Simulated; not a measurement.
# TiO3Yb, r2SCAN: a self-consistent calculation at fixed positions

Program: an electronic-structure code (development build), plane waves with its own PAW datasets. The cell is a known structure type with other elements put in, at an estimated volume. It was generated, and needn't be a real material.

## Input

Lengths are in Å, energies in eV and positions fractional. Keys for the starting density, mixing and convergence are left out.

```yaml
crystal:
  lattice:
    - [3.720498, 0.0, 0.0]
    - [0.0, 3.720498, 0.0]
    - [0.0, 0.0, 3.720498]
  atoms:
    - { symbol: Ti, position: [0.5, 0.5, 0.5] }
    - { symbol: O, position: [0.5, 0.5, 0.0] }
    - { symbol: O, position: [0.0, 0.5, 0.5] }
    - { symbol: O, position: [0.5, 0.0, 0.5] }
    - { symbol: Yb, position: [0.0, 0.0, 0.0] }
kpoints:
  mp_grid: { grid: [5, 5, 5], shift: [0.0, 0.0, 0.0] }
magnetization:
  spin_polarized: false
scf:
  occupations: { method: gaussian, width: 0.0145 }
  lower_state_search: "off"
hamiltonian:
  pseudopotentials: { kind: paw }
  xc: r2scan
basis:
  ecutwfc: 500
```

## Result

- Free energy: -18024.5855 eV per cell, -3604.9171 eV per atom (its zero depends on the PAW datasets)
- Energy extrapolated to zero smearing: -18024.5852 eV per cell
- Valence electrons: 54
- k-points at the start of the run: 10
- Spin: not polarised

Electrons near each atom are the smooth valence density's integral over a sphere (radii in Å: Ti 1.40, O 0.95, Yb 1.40). The spheres may overlap, only waves up to 11 Å⁻¹ are summed, and the values aren't ionic charges.

| Atom | Electrons |
|---|---|
| Ti 1 | 13.15 |
| O 2 | 5.88 |
| O 3 | 5.88 |
| O 4 | 5.88 |
| Yb 5 | 22.05 |

Long-wave Fourier components of the smooth valence density, as the integral over the cell of the density times exp(-iG·r), in electrons:

| h k l | d, Å | Re | Im |
|---|---|---|---|
| 0 0 1 | 3.720 | 4.98 | 0.00 |
| 0 1 0 | 3.720 | 4.98 | 0.00 |
| 1 0 0 | 3.720 | 4.98 | 0.00 |
| 0 1 1 | 2.631 | 17.5 | 0.00 |
| 0 1 -1 | 2.631 | 17.5 | 0.00 |
| 1 0 1 | 2.631 | 17.5 | 0.00 |
| 1 0 -1 | 2.631 | 17.5 | 0.00 |
| 1 1 0 | 2.631 | 17.5 | 0.00 |
| 1 -1 0 | 2.631 | 17.5 | 0.00 |
| 1 1 1 | 2.148 | 17.8 | 0.00 |
| 1 1 -1 | 2.148 | 17.8 | 0.00 |
| 1 -1 1 | 2.148 | 17.8 | 0.00 |
| 1 -1 -1 | 2.148 | 17.8 | 0.00 |
| 0 0 2 | 1.860 | 23.7 | 0.00 |

This state isn't known to be the ground state.
